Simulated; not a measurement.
# HfP, r2SCAN: a self-consistent calculation at fixed positions

Program: an electronic-structure code (development build), plane waves with its own PAW datasets. The cell is a known structure type with other elements put in, then strained and with its atoms displaced. It was generated, and needn't be a real material.

## Input

Lengths are in Å, energies in eV and positions fractional. Keys for the starting density, mixing and convergence are left out.

```yaml
crystal:
  lattice:
    - [0.030484, 2.416911, 2.480398]
    - [2.386615, -0.017238, 2.52812]
    - [2.38659, 2.464608, -0.017213]
  atoms:
    - { symbol: Hf, position: [0.095809, 0.998361, 0.018441] }
    - { symbol: P, position: [0.505512, 0.50593, 0.495283] }
kpoints:
  mp_grid: { grid: [6, 6, 6], shift: [0.5, 0.0, 0.5] }
magnetization:
  spin_polarized: false
scf:
  occupations: { method: methfessel_paxton, width: 0.0564 }
  lower_state_search: "off"
hamiltonian:
  pseudopotentials: { kind: paw }
  xc: r2scan
basis:
  ecutwfc: 500
```

## Result

- Free energy: -16493.0854 eV per cell, -8246.5427 eV per atom (its zero depends on the PAW datasets)
- Energy extrapolated to zero smearing: -16493.0854 eV per cell
- Valence electrons: 31
- k-points at the start of the run: 108
- Spin: not polarised

Electrons near each atom are the smooth valence density's integral over a sphere (radii in Å: Hf 1.40, P 1.39). The spheres may overlap, only waves up to 11 Å⁻¹ are summed, and the values aren't ionic charges.

| Atom | Electrons |
|---|---|
| Hf 1 | 24.75 |
| P 2 | 5.70 |

Long-wave Fourier components of the smooth valence density, as the integral over the cell of the density times exp(-iG·r), in electrons:

| h k l | d, Å | Re | Im |
|---|---|---|---|
| 0 0 1 | 2.844 | 15.0 | -2.01 |
| 0 1 0 | 2.843 | 15.1 | 0.24 |
| 1 1 1 | 2.820 | 11.1 | -10.9 |
| 1 0 0 | 2.772 | 12.0 | -9.37 |
| 1 1 0 | 2.512 | 13.9 | -8.61 |
| 1 0 1 | 2.449 | 12.3 | -9.80 |
| 0 1 1 | 2.371 | 15.3 | -1.53 |
| 0 1 -1 | 1.777 | 10.3 | 1.27 |
| 1 2 1 | 1.735 | 7.71 | -6.42 |
| 2 1 1 | 1.731 | 2.64 | -9.62 |
| 1 1 2 | 1.714 | 6.65 | -7.16 |
| 1 0 -1 | 1.713 | 8.68 | -4.59 |
| 1 -1 0 | 1.692 | 7.82 | -5.50 |
| 1 2 0 | 1.518 | 6.94 | -4.40 |

This state isn't known to be the ground state.
